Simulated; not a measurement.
# Li2PbMg, PBE: a self-consistent calculation at fixed positions

Program: an electronic-structure code (development build), plane waves with its own PAW datasets. The cell is a crystal's, with a point defect. It was generated, and needn't be a real material.

## Input

Lengths are in Å, energies in eV and positions fractional. Keys for the starting density, mixing and convergence are left out.

```yaml
crystal:
  lattice:
    - [-0.054144, 3.465576, 3.489905]
    - [3.324523, 0.004741, 3.43102]
    - [3.407282, 3.489452, -0.078019]
  atoms:
    - { symbol: Li, position: [0.972163, 0.997323, 0.994209] }
    - { symbol: Pb, position: [0.458458, 0.524563, 0.529922] }
    - { symbol: Mg, position: [0.200977, 0.246092, 0.260484] }
    - { symbol: Li, position: [0.723076, 0.763032, 0.769245] }
kpoints:
  mp_grid: { grid: [5, 5, 5], shift: [0.0, 0.5, 0.5] }
magnetization:
  spin_polarized: false
scf:
  occupations: { method: fermi_dirac }
  lower_state_search: "off"
hamiltonian:
  pseudopotentials: { kind: paw }
  xc: pbe
basis:
  ecutwfc: 420
```

## Result

- Free energy: -14240.6132 eV per cell, -3560.1533 eV per atom (its zero depends on the PAW datasets)
- Energy extrapolated to zero smearing: -14240.6053 eV per cell
- Valence electrons: 30
- k-points at the start of the run: 63
- Spin: not polarised

Electrons near each atom are the smooth valence density's integral over a sphere (radii in Å: Li 1.40, Pb 1.40, Mg 1.40). The spheres may overlap, only waves up to 11 Å⁻¹ are summed, and the values aren't ionic charges.

| Atom | Electrons |
|---|---|
| Li 1 | 2.53 |
| Pb 2 | 12.17 |
| Mg 3 | 8.90 |
| Li 4 | 2.61 |

Long-wave Fourier components of the smooth valence density, as the integral over the cell of the density times exp(-iG·r), in electrons:

| h k l | d, Å | Re | Im |
|---|---|---|---|
| 0 0 1 | 4.061 | -7.74 | -3.90 |
| 1 0 0 | 4.024 | -5.25 | -7.60 |
| 1 1 1 | 3.940 | -9.63 | 6.74 |
| 0 1 0 | 3.932 | -6.96 | -4.25 |
| 1 1 0 | 3.497 | 1.48 | -1.33 |
| 1 0 1 | 3.475 | 1.27 | -0.85 |
| 0 1 1 | 3.391 | 0.52 | -2.01 |
| 1 0 -1 | 2.484 | 14.5 | 5.61 |
| 0 1 -1 | 2.471 | 15.5 | 0.81 |
| 2 1 1 | 2.459 | 14.2 | 5.41 |
| 1 1 2 | 2.437 | 15.0 | -0.07 |
| 1 -1 0 | 2.417 | 14.5 | 4.71 |
| 1 2 1 | 2.388 | 14.7 | 0.74 |
| 1 1 -1 | 2.130 | -0.93 | -5.09 |

This state isn't known to be the ground state.
